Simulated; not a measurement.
# Cr4Te4, PBE: a self-consistent calculation at fixed positions

Program: an electronic-structure code (development build), plane waves with its own PAW datasets. The cell is strained, with displaced atoms. It was generated, and needn't be a real material.

## Input

Lengths are in Å, energies in eV and positions fractional. Keys for the starting density, mixing and convergence are left out.

```yaml
crystal:
  lattice:
    - [6.010601, 3.467531, 0.229877]
    - [-2.019118, 3.494524, -0.073065]
    - [0.236319, 0.004811, 6.246896]
  atoms:
    - { symbol: Cr, position: [0.99887, 0.004943, 0.009653] }
    - { symbol: Cr, position: [0.497071, 0.510237, 0.004989] }
    - { symbol: Cr, position: [0.991997, 0.999001, 0.495883] }
    - { symbol: Cr, position: [0.497458, 0.508934, 0.490844] }
    - { symbol: Te, position: [0.168773, 0.492564, 0.245305] }
    - { symbol: Te, position: [0.669823, 0.008718, 0.243038] }
    - { symbol: Te, position: [0.335276, 0.994779, 0.751379] }
    - { symbol: Te, position: [0.83602, 0.506485, 0.75406] }
kpoints:
  mp_grid: { grid: [3, 5, 3], shift: [0.5, 0.0, 0.5] }
magnetization:
  spin_polarized: false
scf:
  occupations: { method: fermi_dirac }
  lower_state_search: "off"
hamiltonian:
  pseudopotentials: { kind: paw }
  xc: pbe
basis:
  ecutwfc: 420
```

## Result

- Free energy: -41426.5703 eV per cell, -5178.3213 eV per atom (its zero depends on the PAW datasets)
- Energy extrapolated to zero smearing: -41426.1824 eV per cell
- Valence electrons: 120
- k-points at the start of the run: 23
- Spin: not polarised

Electrons near each atom are the smooth valence density's integral over a sphere (radii in Å: Cr 1.40, Te 1.40). The spheres may overlap, only waves up to 11 Å⁻¹ are summed, and the values aren't ionic charges.

| Atom | Electrons |
|---|---|
| Cr 1 | 13.21 |
| Cr 2 | 13.19 |
| Cr 3 | 13.13 |
| Cr 4 | 13.13 |
| Te 5 | 14.19 |
| Te 6 | 14.20 |
| Te 7 | 14.16 |
| Te 8 | 14.16 |

Long-wave Fourier components of the smooth valence density, as its integral over the cell times exp(-iG·r), in electrons:

| h k l | d, Å | Re | Im |
|---|---|---|---|
| 1 0 0 | 6.928 | 0.13 | 0.31 |
| 0 0 1 | 6.234 | 1.49 | -2.20 |
| 1 0 1 | 4.794 | 0.08 | -0.20 |
| 1 0 -1 | 4.488 | -0.06 | -0.19 |
| 0 1 0 | 4.034 | 0.04 | 0.74 |
| 1 1 0 | 3.488 | 19.9 | -0.15 |
| 1 -1 0 | 3.484 | 19.9 | 2.69 |
| 2 0 0 | 3.464 | 19.7 | 2.56 |
| 0 1 -1 | 3.444 | 1.74 | -0.36 |
| 0 1 1 | 3.332 | -1.80 | -0.28 |
| 1 -1 1 | 3.129 | 33.2 | -1.75 |
| 0 0 2 | 3.117 | -0.41 | -0.94 |
| 2 0 1 | 3.117 | -33.8 | -1.78 |
| 1 1 1 | 3.046 | 32.3 | -2.84 |

This state isn't known to be the ground state.
